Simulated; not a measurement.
# O12Ni2Mo2Sr4, a composed functional +U: a self-consistent calculation at fixed positions

Program: an electronic-structure code (development build), plane waves with its own PAW datasets. The cell is disordered. It was generated, and needn't be a real material.

## Input

Lengths are in Å, energies in eV and positions fractional. Keys for the starting density, mixing and convergence are left out.

```yaml
crystal:
  lattice:
    - [5.657881, -0.108968, 1.035509]
    - [-1.298342, 6.658687, 0.364545]
    - [-0.808894, -0.530344, 6.729146]
  atoms:
    - { symbol: O, position: [0.476493, 0.875266, 0.092471] }
    - { symbol: O, position: [0.908611, 0.258398, 0.763175] }
    - { symbol: O, position: [0.867921, 0.49437, 0.725524] }
    - { symbol: O, position: [0.148913, 0.818497, 0.125127] }
    - { symbol: Ni, position: [0.50532, 0.330869, 0.184131], spin: 2.0 }
    - { symbol: Ni, position: [0.751002, 0.015764, 0.248734], spin: 2.0 }
    - { symbol: Mo, position: [0.808139, 0.64782, 0.260231], spin: 2.0 }
    - { symbol: Mo, position: [0.677667, 0.745172, 0.792712], spin: 2.0 }
    - { symbol: Sr, position: [0.139613, 0.171187, 0.471302] }
    - { symbol: Sr, position: [0.363259, 0.760034, 0.451231] }
    - { symbol: Sr, position: [0.205557, 0.49574, 0.937826] }
    - { symbol: Sr, position: [0.479956, 0.124106, 0.823237] }
    - { symbol: O, position: [0.939408, 0.685292, 0.561152] }
    - { symbol: O, position: [0.740284, 0.263586, 0.510405] }
    - { symbol: O, position: [0.312413, 0.045482, 0.165116] }
    - { symbol: O, position: [0.859191, 0.162408, 0.990906] }
    - { symbol: O, position: [0.096227, 0.4787, 0.296] }
    - { symbol: O, position: [0.968215, 0.01102, 0.828701] }
    - { symbol: O, position: [0.863794, 0.338672, 0.166044] }
    - { symbol: O, position: [0.132144, 0.839864, 0.880091] }
kpoints:
  mp_grid: { grid: [3, 3, 3], shift: [0.0, 0.0, 0.5] }
magnetization:
  spin_polarized: true
scf:
  occupations: { method: fermi_dirac }
hamiltonian:
  pseudopotentials: { kind: paw }
  xc: { exchange: pbe, correlation: pbe }
  hubbard:
    projectors: all-electron-ortho-atomic
    sites:
      - { species: Mo, l: d, u_eff: 1.26 }
      - { species: Ni, l: d, u_eff: 5.36 }
basis:
  ecutwfc: 420
```

## Result

- Free energy: -42538.1541 eV per cell, -2126.9077 eV per atom (its zero depends on the PAW datasets)
- Energy extrapolated to zero smearing: -42538.0016 eV per cell
- Valence electrons: 176
- k-points at the start of the run: 14
- Spin: collinear
- Total spin moment of the cell: about -0.7 μB

Electrons near each atom are the smooth valence density's integral over a sphere (radii in Å: O 0.95, Ni 1.38, Mo 1.40, Sr 1.40). The spheres may overlap, only waves up to 11 Å⁻¹ are summed, and the values aren't ionic charges. The spin moments are the program's own, from other spheres that don't overlap.

| Atom | Electrons | Spin moment, μB |
|---|---|---|
| O 1 | 5.58 | -0.10 |
| O 2 | 5.56 | -0.02 |
| O 3 | 5.52 | 0.06 |
| O 4 | 5.54 | -0.22 |
| Ni 5 | 17.61 | 0.84 |
| Ni 6 | 17.61 | 0.95 |
| Mo 7 | 12.45 | 1.15 |
| Mo 8 | 12.42 | -1.95 |
| Sr 9 | 8.18 | 0.00 |
| Sr 10 | 8.21 | -0.03 |
| Sr 11 | 8.25 | -0.04 |
| Sr 12 | 8.25 | -0.03 |
| O 13 | 5.57 | 0.01 |
| O 14 | 5.43 | 0.14 |
| O 15 | 5.62 | -0.19 |
| O 16 | 5.60 | -0.04 |
| O 17 | 5.58 | -0.13 |
| O 18 | 5.56 | 0.02 |
| O 19 | 5.58 | -0.10 |
| O 20 | 5.52 | 0.00 |

Long-wave Fourier components of the smooth valence density, as its integral over the cell times exp(-iG·r), in electrons:

| h k l | d, Å | Re | Im |
|---|---|---|---|
| 0 0 1 | 6.785 | 18.6 | -25.8 |
| 0 1 0 | 6.660 | 8.94 | -4.23 |
| 1 0 0 | 5.629 | 6.59 | 24.9 |
| 1 -1 0 | 4.790 | -10.4 | -2.64 |
| 0 1 1 | 4.782 | -2.29 | -5.07 |
| 0 1 -1 | 4.725 | 16.8 | -1.82 |
| 1 0 1 | 4.474 | -3.70 | 10.0 |
| 1 0 -1 | 4.202 | -12.0 | -16.9 |
| 1 -1 1 | 4.000 | -5.41 | 2.61 |
| 1 1 0 | 3.934 | -1.64 | 7.43 |
| 1 -1 -1 | 3.832 | 3.09 | -4.04 |
| 1 1 1 | 3.482 | 26.1 | 6.15 |
| 0 0 2 | 3.392 | -35.3 | -2.27 |
| 0 2 0 | 3.330 | -11.0 | 0.67 |

This state isn't known to be the ground state.
